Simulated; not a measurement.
# Cu2Sc2O4, PBE: a self-consistent calculation at fixed positions

Program: an electronic-structure code (development build), plane waves with its own PAW datasets. The cell matches entry 4000167 of the Crystallography Open Database, at 0.982 times its volume per atom.

## Input

Lengths are in Å, energies in eV and positions fractional. Keys for the starting density, mixing and convergence are left out.

```yaml
crystal:
  lattice:
    - [3.22259, 0.0, 0.0]
    - [-1.611295, 2.790847, 0.0]
    - [0.0, 0.0, 11.36186]
  atoms:
    - { symbol: Cu, position: [0.3333, 0.6667, 0.25], spin: 1, spin_axis: [0.87233, -0.46519, 0.15046] }
    - { symbol: Cu, position: [0.6666, 0.3333, 0.75], spin: 1, spin_axis: [0.89155, 0.31906, 0.32146] }
    - { symbol: Sc, position: [0.0, 0.0, 0.0] }
    - { symbol: Sc, position: [0.0, 0.0, 0.5] }
    - { symbol: O, position: [0.3333, 0.6667, 0.08994] }
    - { symbol: O, position: [0.6666, 0.3333, 0.58994] }
    - { symbol: O, position: [0.3333, 0.6667, 0.41006] }
    - { symbol: O, position: [0.6667, 0.3334, 0.91006] }
kpoints:
  mp_grid: { grid: [6, 6, 2], shift: [0.0, 0.0, 0.5] }
magnetization:
  noncollinear: true
  spin_orbit: false
scf:
  occupations: { method: fermi_dirac }
hamiltonian:
  pseudopotentials: { kind: paw }
  xc: pbe
basis:
  ecutwfc: 420
```

## Result

- Free energy: -19800.7522 eV per cell, -2475.0940 eV per atom (its zero depends on the PAW datasets)
- Energy extrapolated to zero smearing: -19800.7522 eV per cell
- Valence electrons: 84
- k-points at the start of the run: 36
- Spin: spinor wavefunctions, with every site's spin moment under 0.01 μB

Electrons near each atom are the smooth valence density's integral over a sphere (radii in Å: Cu 1.40, Sc 1.40, O 0.95). The spheres may overlap, only waves up to 11 Å⁻¹ are summed, and the values aren't ionic charges.

| Atom | Electrons |
|---|---|
| Cu 1 | 19.05 |
| Cu 2 | 19.05 |
| Sc 3 | 9.95 |
| Sc 4 | 9.95 |
| O 5 | 5.79 |
| O 6 | 5.79 |
| O 7 | 5.79 |
| O 8 | 5.79 |

Long-wave Fourier components of the smooth valence density, as its integral over the cell times exp(-iG·r), in electrons:

| h k l | d, Å | Re | Im |
|---|---|---|---|
| 0 0 2 | 5.681 | -7.24 | 0.00 |
| 0 0 4 | 2.841 | 29.5 | 0.00 |
| 0 1 0 | 2.791 | -10.8 | 0.00 |
| 1 0 0 | 2.791 | -10.8 | -0.01 |
| 1 -1 0 | 2.791 | -10.8 | -0.01 |
| 0 1 1 | 2.710 | 31.7 | 0.00 |
| 0 1 -1 | 2.710 | -31.7 | 0.00 |
| 1 0 1 | 2.710 | -31.7 | -0.01 |
| 1 0 -1 | 2.710 | 31.7 | 0.01 |
| 1 -1 1 | 2.710 | 31.7 | 0.01 |
| 1 -1 -1 | 2.710 | -31.7 | -0.01 |
| 0 1 2 | 2.505 | 20.5 | 0.00 |
| 0 1 -2 | 2.505 | 20.5 | 0.00 |
| 1 0 2 | 2.505 | 20.5 | 0.01 |

This state isn't known to be the ground state.
